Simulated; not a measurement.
# Si2Cu4Zr3, r2SCAN: a self-consistent calculation at fixed positions

Program: an electronic-structure code (development build), plane waves with its own PAW datasets. The cell is a crystal's, with a point defect. It was generated, and needn't be a real material.

## Input

Lengths are in Å, energies in eV and positions fractional. Keys for the starting density, mixing and convergence are left out.

```yaml
crystal:
  lattice:
    - [3.01129, 5.767709, -0.194085]
    - [-3.078662, 5.806606, 0.02179]
    - [-0.134837, -0.062133, 3.717473]
  atoms:
    - { symbol: Si, position: [0.004548, 0.991799, 0.498953] }
    - { symbol: Cu, position: [0.262597, 0.751868, 0.00531] }
    - { symbol: Cu, position: [0.740714, 0.003845, 0.9991] }
    - { symbol: Cu, position: [0.995894, 0.257324, 0.974161] }
    - { symbol: Cu, position: [0.328467, 0.33399, 0.988468] }
    - { symbol: Si, position: [0.675711, 0.659655, 0.99461] }
    - { symbol: Zr, position: [0.593297, 0.419423, 0.515296] }
    - { symbol: Zr, position: [0.417923, 0.990011, 0.495895] }
    - { symbol: Zr, position: [0.006947, 0.57187, 0.484546] }
kpoints:
  mp_grid: { grid: [4, 4, 5], shift: [0.5, 0.0, 0.5] }
magnetization:
  spin_polarized: false
scf:
  occupations: { method: cold, width: 0.2029 }
  lower_state_search: "off"
hamiltonian:
  pseudopotentials: { kind: paw }
  xc: r2scan
basis:
  ecutwfc: 500
```

## Result

- Free energy: -40391.0118 eV per cell, -4487.8902 eV per atom (its zero depends on the PAW datasets)
- Energy extrapolated to zero smearing: -40391.0153 eV per cell
- Valence electrons: 120
- k-points at the start of the run: 40
- Spin: not polarised

Electrons near each atom are the smooth valence density's integral over a sphere (radii in Å: Si 1.40, Cu 1.40, Zr 1.40). The spheres may overlap, only waves up to 11 Å⁻¹ are summed, and the values aren't ionic charges.

| Atom | Electrons |
|---|---|
| Si 1 | 3.79 |
| Cu 2 | 19.00 |
| Cu 3 | 18.90 |
| Cu 4 | 19.03 |
| Cu 5 | 19.12 |
| Si 6 | 4.08 |
| Zr 7 | 10.20 |
| Zr 8 | 10.18 |
| Zr 9 | 10.24 |

Long-wave Fourier components of the smooth valence density, as its integral over the cell times exp(-iG·r), in electrons:

| h k l | d, Å | Re | Im |
|---|---|---|---|
| 1 1 0 | 5.785 | 1.74 | 9.49 |
| 0 1 0 | 5.412 | 1.94 | -12.8 |
| 1 0 0 | 5.350 | 1.59 | -12.3 |
| 0 0 1 | 3.709 | 41.2 | 3.15 |
| 1 2 0 | 3.277 | -3.01 | 19.8 |
| 2 1 0 | 3.236 | -7.27 | -17.5 |
| 1 1 -1 | 3.169 | 7.17 | 11.3 |
| 1 0 -1 | 3.166 | 8.36 | -12.5 |
| 0 1 1 | 3.132 | 14.1 | -12.8 |
| 1 1 1 | 3.078 | 10.4 | 11.4 |
| 1 -1 0 | 3.039 | -8.05 | 20.2 |
| 0 1 -1 | 2.992 | 5.29 | -11.2 |
| 1 0 1 | 2.942 | 7.87 | -10.5 |
| 2 2 0 | 2.892 | -9.61 | -15.3 |

This state isn't known to be the ground state.
